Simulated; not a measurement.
# In6Hg, PBE with spin-orbit coupling: a self-consistent calculation at fixed positions

Program: an electronic-structure code (development build), plane waves with its own PAW datasets. The cell is a known structure type with other elements put in, then strained and with its atoms displaced. It was generated, and needn't be a real material.

## Input

Lengths are in Å, energies in eV and positions fractional. Keys for the starting density, mixing and convergence are left out.

```yaml
crystal:
  lattice:
    - [-0.108098, 5.930793, 0.052195]
    - [5.938767, -0.108098, 0.031381]
    - [2.883958, 2.859161, -5.993932]
  atoms:
    - { symbol: In, position: [0.762615, 0.251829, 0.497061] }
    - { symbol: Hg, position: [0.996771, 0.964713, 0.983025] }
    - { symbol: In, position: [0.344397, 0.444824, 0.741499] }
    - { symbol: In, position: [0.599023, 0.160156, 0.246743] }
    - { symbol: In, position: [0.854002, 0.849387, 0.732361] }
    - { symbol: In, position: [0.119689, 0.62637, 0.269807] }
    - { symbol: In, position: [0.479095, 0.461281, 0.986458] }
kpoints:
  mp_grid: { grid: [4, 4, 3], shift: [0.5, 0.0, 0.0] }
magnetization:
  noncollinear: true
  spin_orbit: true
scf:
  occupations: { method: fermi_dirac, width: 0.0486 }
hamiltonian:
  pseudopotentials: { kind: paw_fr }
  xc: pbe
basis:
  ecutwfc: 420
```

## Result

- Free energy: -47446.3419 eV per cell, -6778.0488 eV per atom (its zero depends on the PAW datasets)
- Energy extrapolated to zero smearing: -47446.3289 eV per cell
- Valence electrons: 98
- k-points at the start of the run: 24
- Spin: spinor wavefunctions, with every site's spin moment under 0.01 μB

Electrons near each atom are the smooth valence density's integral over a sphere (radii in Å: In 1.40, Hg 1.40). The spheres may overlap, only waves up to 11 Å⁻¹ are summed, and the values aren't ionic charges.

| Atom | Electrons |
|---|---|
| In 1 | 11.74 |
| Hg 2 | 18.71 |
| In 3 | 11.65 |
| In 4 | 11.61 |
| In 5 | 11.62 |
| In 6 | 11.55 |
| In 7 | 12.03 |

Long-wave Fourier components of the smooth valence density, as its integral over the cell times exp(-iG·r), in electrons:

| h k l | d, Å | Re | Im |
|---|---|---|---|
| 0 0 1 | 6.035 | 14.5 | 2.62 |
| 1 0 0 | 5.358 | 6.91 | 8.16 |
| 0 1 0 | 5.350 | 0.54 | -5.90 |
| 0 1 1 | 5.303 | 0.38 | 8.73 |
| 1 0 1 | 5.283 | 3.63 | -8.78 |
| 1 -1 0 | 4.273 | 14.1 | -2.16 |
| 1 1 1 | 4.120 | 14.4 | 6.95 |
| 1 -1 -1 | 3.495 | 38.0 | -38.5 |
| 1 -1 1 | 3.479 | 22.1 | 29.1 |
| 1 1 0 | 3.434 | 29.5 | 38.5 |
| 1 1 2 | 3.371 | 28.5 | -21.7 |
| 1 0 -1 | 3.357 | 3.71 | -10.5 |
| 0 1 -1 | 3.347 | 11.2 | 8.71 |
| 0 1 2 | 3.313 | 8.49 | -10.2 |

This state isn't known to be the ground state.
